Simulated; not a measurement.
# SnCu2S4Co, PBEsol +U with spin-orbit coupling: a self-consistent calculation at fixed positions

Program: an electronic-structure code (development build), plane waves with its own PAW datasets. The cell is a crystal's, with a point defect. It was generated, and needn't be a real material.

## Input

Lengths are in Å, energies in eV and positions fractional. Keys for the starting density, mixing and convergence are left out.

```yaml
crystal:
  lattice:
    - [0.024864, 5.372516, 0.069241]
    - [5.308781, 0.024864, -0.035128]
    - [2.701944, 2.629464, -5.438441]
  atoms:
    - { symbol: Sn, position: [0.502497, 0.479188, 0.998121] }
    - { symbol: Cu, position: [0.99987, 0.994072, 0.009808], spin: 1, spin_axis: [0.00463, 0.99991, 0.01289] }
    - { symbol: S, position: [0.364362, 0.3637, 0.730534] }
    - { symbol: S, position: [0.629098, 0.110226, 0.269281] }
    - { symbol: S, position: [0.906072, 0.888061, 0.721243] }
    - { symbol: S, position: [0.110083, 0.631512, 0.268599] }
    - { symbol: Co, position: [0.745735, 0.257697, 0.493508], spin: 3, spin_axis: [0.00463, 0.99991, 0.01289] }
    - { symbol: Cu, position: [0.24041, 0.750833, 0.500868], spin: 1, spin_axis: [0.00463, 0.99991, 0.01289] }
kpoints:
  mp_grid: { grid: [4, 4, 4], shift: [0.5, 0.0, 0.0] }
magnetization:
  noncollinear: true
  spin_orbit: true
scf:
  occupations: { method: fermi_dirac }
hamiltonian:
  pseudopotentials: { kind: paw_fr }
  xc: pbesol
  hubbard:
    projectors: all-electron-ortho-atomic
    sites:
      - { species: Co, l: d, u_eff: 1.85 }
      - { species: Cu, l: d, u_eff: 6.94 }
basis:
  ecutwfc: 420
```

## Result

- Free energy: -27763.2343 eV per cell, -3470.4043 eV per atom (its zero depends on the PAW datasets)
- Energy extrapolated to zero smearing: -27763.2300 eV per cell
- Valence electrons: 93
- k-points at the start of the run: 64
- Spin: spinor wavefunctions
- Total spin moment of the cell: about (0.0, 3.0, 0.0) μB

Electrons near each atom are the smooth valence density's integral over a sphere (radii in Å: Sn 1.40, Cu 1.40, S 1.32, Co 1.39). The spheres may overlap, only waves up to 11 Å⁻¹ are summed, and the values aren't ionic charges. The spin moments are the program's own, under a smooth weight round each atom that overlaps its neighbours', so an atom can show some of a neighbour's spin and they needn't add up to the total.

| Atom | Electrons | Spin moment (x, y, z), μB |
|---|---|---|
| Sn 1 | 12.32 | 0.00, 0.02, 0.00 |
| Cu 2 | 18.78 | 0.00, 0.05, 0.00 |
| S 3 | 5.44 | 0.00, 0.10, 0.00 |
| S 4 | 5.50 | 0.00, 0.10, 0.00 |
| S 5 | 5.42 | 0.00, 0.10, 0.00 |
| S 6 | 5.44 | 0.00, 0.10, 0.00 |
| Co 7 | 16.64 | 0.01, 2.20, 0.03 |
| Cu 8 | 19.04 | 0.00, 0.06, 0.00 |

Eigenvalues of the Hubbard occupation matrices (spin and orbital together):

- Cu 2 3d: 0.98 0.98 0.98 0.99 0.99 0.99 0.99 0.99 0.99 0.99
- Co 7 3d: 0.23 0.23 0.25 0.95 0.97 0.97 0.98 0.98 0.99 0.99
- Cu 8 3d: 0.97 0.98 0.98 0.98 0.99 0.99 0.99 0.99 0.99 0.99

Long-wave Fourier components of the smooth valence density, as its integral over the cell times exp(-iG·r), in electrons:

| h k l | d, Å | Re | Im |
|---|---|---|---|
| 0 0 1 | 5.454 | -6.36 | -1.50 |
| 1 0 0 | 4.868 | 7.88 | -2.42 |
| 0 1 1 | 4.798 | 6.78 | -4.18 |
| 1 0 1 | 4.770 | 7.10 | 1.43 |
| 0 1 0 | 4.748 | 6.47 | 1.37 |
| 1 1 1 | 3.794 | -4.22 | -1.23 |
| 1 -1 0 | 3.758 | -4.30 | -4.52 |
| 1 -1 -1 | 3.135 | 50.3 | -10.5 |
| 1 1 0 | 3.127 | 50.8 | 13.1 |
| 1 1 2 | 3.102 | 50.8 | -9.47 |
| 1 -1 1 | 3.055 | 50.1 | 10.5 |
| 1 0 -1 | 3.047 | 4.46 | 2.97 |
| 0 1 2 | 3.018 | 6.95 | -0.49 |
| 0 1 -1 | 2.981 | 7.01 | -1.80 |

This state isn't known to be the ground state.
